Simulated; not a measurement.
# Cu4As2, RPBE: a self-consistent calculation at fixed positions

Program: an electronic-structure code (development build), plane waves with its own PAW datasets. The cell is a crystal's, with a point defect. It was generated, and needn't be a real material.

## Input

Lengths are in Å, energies in eV and positions fractional. Keys for the starting density, mixing and convergence are left out.

```yaml
crystal:
  lattice:
    - [4.185022, 0.004961, -0.022329]
    - [-2.088215, 3.624748, -0.013411]
    - [-2.132277, 1.154238, 7.713249]
  atoms:
    - { symbol: Cu, position: [0.400974, 0.538004, 0.31882] }
    - { symbol: Cu, position: [0.559731, 0.407348, 0.676711] }
    - { symbol: Cu, position: [0.174573, 0.928605, 0.426677] }
    - { symbol: Cu, position: [0.860909, 0.155707, 0.549994] }
    - { symbol: As, position: [0.250174, 0.770695, 0.758703] }
    - { symbol: As, position: [0.754708, 0.199885, 0.273297] }
kpoints:
  mp_grid: { grid: [5, 5, 3], shift: [0.5, 0.0, 0.5] }
magnetization:
  spin_polarized: false
scf:
  occupations: { method: methfessel_paxton, width: 0.2769 }
  lower_state_search: "off"
hamiltonian:
  pseudopotentials: { kind: paw }
  xc: rpbe
basis:
  ecutwfc: 420
```

## Result

- Free energy: -36243.8878 eV per cell, -6040.6480 eV per atom (its zero depends on the PAW datasets)
- Energy extrapolated to zero smearing: -36243.8844 eV per cell
- Valence electrons: 106
- k-points at the start of the run: 38
- Spin: not polarised

Electrons near each atom are the smooth valence density's integral over a sphere (radii in Å: Cu 1.40, As 1.40). The spheres may overlap, only waves up to 11 Å⁻¹ are summed, and the values aren't ionic charges.

| Atom | Electrons |
|---|---|
| Cu 1 | 18.75 |
| Cu 2 | 18.62 |
| Cu 3 | 18.76 |
| Cu 4 | 18.87 |
| As 5 | 13.98 |
| As 6 | 14.37 |

Long-wave Fourier components of the smooth valence density, as its integral over the cell times exp(-iG·r), in electrons:

| h k l | d, Å | Re | Im |
|---|---|---|---|
| 0 0 1 | 7.709 | -50.3 | -2.56 |
| 0 0 2 | 3.855 | -19.8 | 7.37 |
| 0 1 0 | 3.591 | -0.50 | -10.7 |
| 1 -1 -1 | 3.579 | -19.3 | 3.14 |
| 1 0 0 | 3.576 | -9.75 | -5.27 |
| 1 0 -1 | 3.478 | -2.92 | 2.02 |
| 1 -1 0 | 3.453 | -6.08 | 0.75 |
| 0 1 1 | 3.447 | -12.3 | 7.15 |
| 0 1 -1 | 3.091 | -5.93 | 13.3 |
| 1 -1 -2 | 3.072 | 3.84 | 1.18 |
| 1 0 1 | 3.051 | -5.56 | -1.62 |
| 1 0 -2 | 2.877 | 1.35 | 2.12 |
| 1 -1 1 | 2.848 | 10.9 | -3.19 |
| 0 1 2 | 2.836 | 7.22 | 1.49 |

This state isn't known to be the ground state.
